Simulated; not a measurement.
# NTa, a composed functional: a self-consistent calculation at fixed positions

Program: an electronic-structure code (development build), plane waves with its own PAW datasets. The cell matches entry 1538016 of the Crystallography Open Database, at 1.011 times its volume per atom.

## Input

Lengths are in Å, energies in eV and positions fractional. Keys for the starting density, mixing and convergence are left out.

```yaml
crystal:
  lattice:
    - [2.94892072, 0.0, 0.0]
    - [-1.47446036, 2.55383761, 0.0]
    - [0.0, 0.0, 2.89371628]
  atoms:
    - { symbol: "N", position: [0.0, 0.0, 0.0] }
    - { symbol: Ta, position: [0.3333, 0.6667, 0.5] }
kpoints:
  mp_grid: { grid: [7, 7, 6], shift: [0.0, 0.0, 0.0] }
magnetization:
  spin_polarized: false
scf:
  occupations: { method: fermi_dirac }
  lower_state_search: "off"
hamiltonian:
  pseudopotentials: { kind: paw }
  xc: { exchange: { b88: 0.9, rpw86: 0.1 }, correlation: lyp }
basis:
  ecutwfc: 420
```

## Result

- Free energy: -10347.6347 eV per cell, -5173.8174 eV per atom (its zero depends on the PAW datasets)
- Energy extrapolated to zero smearing: -10347.6334 eV per cell
- Valence electrons: 18
- k-points at the start of the run: 64
- Spin: not polarised

Electrons near each atom are the smooth valence density's integral over a sphere (radii in Å: N 1.02, Ta 1.40). The spheres may overlap, only waves up to 11 Å⁻¹ are summed, and the values aren't ionic charges.

| Atom | Electrons |
|---|---|
| N 1 | 5.08 |
| Ta 2 | 11.63 |

Long-wave Fourier components of the smooth valence density, as its integral over the cell times exp(-iG·r), in electrons:

| h k l | d, Å | Re | Im |
|---|---|---|---|
| 0 0 1 | 2.894 | -3.06 | 0.00 |
| 1 -1 0 | 2.554 | 0.26 | 4.55 |
| 0 1 0 | 2.554 | 0.26 | 4.55 |
| 1 0 0 | 2.554 | 0.26 | -4.55 |
| 1 -1 1 | 1.915 | 3.56 | -2.68 |
| 1 -1 -1 | 1.915 | 3.56 | -2.68 |
| 0 1 1 | 1.915 | 3.56 | -2.68 |
| 0 1 -1 | 1.915 | 3.56 | -2.68 |
| 1 0 1 | 1.915 | 3.56 | 2.68 |
| 1 0 -1 | 1.915 | 3.56 | 2.68 |
| 1 -2 0 | 1.474 | 2.50 | 0.00 |
| 2 -1 0 | 1.474 | 2.50 | 0.00 |
| 1 1 0 | 1.474 | 2.50 | 0.00 |
| 0 0 2 | 1.447 | 2.41 | 0.00 |

This state isn't known to be the ground state.
